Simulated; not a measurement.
# K4N4C4S4, PBE: a self-consistent calculation at fixed positions

Program: an electronic-structure code (development build), plane waves with its own PAW datasets. The cell is disordered. It was generated, and needn't be a real material.

## Input

Lengths are in Å, energies in eV and positions fractional. Keys for the starting density, mixing and convergence are left out.

```yaml
crystal:
  lattice:
    - [7.63773, 0.777449, 0.477206]
    - [0.229513, 7.609448, 0.18595]
    - [-1.680617, -0.138437, 6.354999]
  atoms:
    - { symbol: K, position: [0.475649, 0.325175, 0.832765] }
    - { symbol: K, position: [0.006168, 0.3507, 0.962053] }
    - { symbol: K, position: [0.745186, 0.307015, 0.399092] }
    - { symbol: K, position: [0.34, 0.910433, 0.085588] }
    - { symbol: "N", position: [0.608201, 0.964534, 0.47241] }
    - { symbol: "N", position: [0.997151, 0.575121, 0.385884] }
    - { symbol: "N", position: [0.575921, 0.901271, 0.772103] }
    - { symbol: "N", position: [0.036381, 0.714205, 0.126662] }
    - { symbol: C, position: [0.423757, 0.762534, 0.53038] }
    - { symbol: C, position: [0.273183, 0.563985, 0.362221] }
    - { symbol: C, position: [0.804093, 0.038478, 0.83853] }
    - { symbol: C, position: [0.690628, 0.655687, 0.154177] }
    - { symbol: S, position: [0.806818, 0.930196, 0.178537] }
    - { symbol: S, position: [0.850318, 0.736692, 0.744073] }
    - { symbol: S, position: [0.175057, 0.673311, 0.684847] }
    - { symbol: S, position: [0.046331, 0.005443, 0.657815] }
kpoints:
  mp_grid: { grid: [3, 3, 3], shift: [0.0, 0.0, 0.5] }
magnetization:
  spin_polarized: false
scf:
  occupations: { method: fermi_dirac }
  lower_state_search: "off"
hamiltonian:
  pseudopotentials: { kind: paw }
  xc: pbe
basis:
  ecutwfc: 420
```

## Result

- Free energy: -12265.4357 eV per cell, -766.5897 eV per atom (its zero depends on the PAW datasets)
- Energy extrapolated to zero smearing: -12265.2487 eV per cell
- Valence electrons: 96
- k-points at the start of the run: 14
- Spin: not polarised

Electrons near each atom are the smooth valence density's integral over a sphere (radii in Å: K 1.40, N 1.02, C 1.06, S 1.32). The spheres may overlap, only waves up to 11 Å⁻¹ are summed, and the values aren't ionic charges.

| Atom | Electrons |
|---|---|
| K 1 | 7.79 |
| K 2 | 7.82 |
| K 3 | 7.82 |
| K 4 | 7.83 |
| N 5 | 4.22 |
| N 6 | 4.24 |
| N 7 | 4.26 |
| N 8 | 4.21 |
| C 9 | 2.99 |
| C 10 | 3.03 |
| C 11 | 3.10 |
| C 12 | 2.98 |
| S 13 | 4.93 |
| S 14 | 4.91 |
| S 15 | 5.01 |
| S 16 | 5.04 |

Long-wave Fourier components of the smooth valence density, as its integral over the cell times exp(-iG·r), in electrons:

| h k l | d, Å | Re | Im |
|---|---|---|---|
| 0 1 0 | 7.546 | 4.56 | 13.3 |
| 1 0 0 | 7.475 | 5.58 | 8.34 |
| 0 0 1 | 6.446 | 2.53 | 4.74 |
| 1 1 0 | 5.707 | -1.97 | 8.52 |
| 1 0 -1 | 5.440 | 0.53 | -0.93 |
| 1 -1 0 | 4.987 | -15.6 | 3.55 |
| 0 1 1 | 4.954 | 6.23 | 2.51 |
| 0 1 -1 | 4.850 | -1.59 | -7.73 |
| 1 1 -1 | 4.590 | -1.57 | -4.65 |
| 1 0 1 | 4.466 | 5.53 | -6.85 |
| 1 -1 -1 | 4.256 | 7.97 | -12.3 |
| 1 1 1 | 4.014 | -12.1 | -3.80 |
| 0 2 0 | 3.773 | -2.31 | 13.7 |
| 2 0 0 | 3.737 | 5.52 | 1.63 |

This state isn't known to be the ground state.
